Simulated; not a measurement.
# Cu2Y2F4, r2SCAN with spin-orbit coupling: a self-consistent calculation at fixed positions

Program: an electronic-structure code (development build), plane waves with its own PAW datasets. The cell is a known structure type with other elements put in, then strained and with its atoms displaced. It was generated, and needn't be a real material.

## Input

Lengths are in Å, energies in eV and positions fractional. Keys for the starting density, mixing and convergence are left out.

```yaml
crystal:
  lattice:
    - [1.774511, 3.072511, 0.005962]
    - [-1.783214, 3.077536, -0.001699]
    - [0.026484, 0.008509, 12.284196]
  atoms:
    - { symbol: Cu, position: [0.305726, 0.327419, 0.255164], spin: 1, spin_axis: [0.00216, 0.00069, 1.0] }
    - { symbol: Cu, position: [0.67547, 0.693371, 0.748373], spin: 1, spin_axis: [0.00216, 0.00069, 1.0] }
    - { symbol: "Y", position: [0.009918, 0.009072, 0.996523] }
    - { symbol: "Y", position: [0.01938, 0.984668, 0.497319] }
    - { symbol: F, position: [0.34349, 0.310312, 0.080665] }
    - { symbol: F, position: [0.68372, 0.681047, 0.583893] }
    - { symbol: F, position: [0.300205, 0.328759, 0.420538] }
    - { symbol: F, position: [0.676817, 0.669761, 0.919788] }
kpoints:
  mp_grid: { grid: [6, 6, 2], shift: [0.5, 0.0, 0.5] }
magnetization:
  noncollinear: true
  spin_orbit: true
scf:
  occupations: { method: fermi_dirac }
hamiltonian:
  pseudopotentials: { kind: paw_fr }
  xc: r2scan
basis:
  ecutwfc: 500
```

## Result

- Free energy: -24211.5854 eV per cell, -3026.4482 eV per atom (its zero depends on the PAW datasets)
- Energy extrapolated to zero smearing: -24211.5099 eV per cell
- Valence electrons: 88
- k-points at the start of the run: 72
- Spin: spinor wavefunctions
- Total spin moment of the cell: about (0.0, 0.0, 0.9) μB

Electrons near each atom are the smooth valence density's integral over a sphere (radii in Å: Cu 1.40, Y 1.40, F 0.96). The spheres may overlap, only waves up to 11 Å⁻¹ are summed, and the values aren't ionic charges. The spin moments are the program's own, under a smooth weight round each atom that overlaps its neighbours', so an atom can show some of a neighbour's spin and they needn't add up to the total.

| Atom | Electrons | Spin moment (x, y, z), μB |
|---|---|---|
| Cu 1 | 18.20 | 0.00, 0.00, 0.00 |
| Cu 2 | 18.23 | 0.00, 0.00, 0.00 |
| Y 3 | 8.97 | 0.00, 0.00, 0.17 |
| Y 4 | 9.00 | 0.00, 0.00, 0.17 |
| F 5 | 6.79 | 0.00, 0.00, 0.05 |
| F 6 | 6.79 | 0.00, 0.00, 0.05 |
| F 7 | 6.82 | 0.00, 0.00, 0.06 |
| F 8 | 6.80 | 0.00, 0.00, 0.07 |

Long-wave Fourier components of the smooth valence density, as its integral over the cell times exp(-iG·r), in electrons:

| h k l | d, Å | Re | Im |
|---|---|---|---|
| 0 0 1 | 12.284 | -0.74 | 0.21 |
| 0 0 2 | 6.142 | -4.41 | 1.27 |
| 0 0 3 | 4.095 | 2.35 | 0.04 |
| 0 1 0 | 3.083 | -10.8 | 0.86 |
| 1 0 0 | 3.076 | -10.4 | -1.54 |
| 1 1 0 | 3.075 | -22.8 | -0.81 |
| 0 0 4 | 3.071 | 30.6 | -0.19 |
| 0 1 -1 | 2.993 | 36.4 | -2.43 |
| 0 1 1 | 2.988 | -35.4 | 0.69 |
| 1 0 1 | 2.987 | -37.2 | -0.40 |
| 1 1 1 | 2.984 | 31.0 | -0.76 |
| 1 1 -1 | 2.982 | -28.3 | -0.52 |
| 1 0 -1 | 2.981 | 34.9 | 2.71 |
| 0 1 -2 | 2.759 | 15.0 | -0.23 |

This state isn't known to be the ground state.
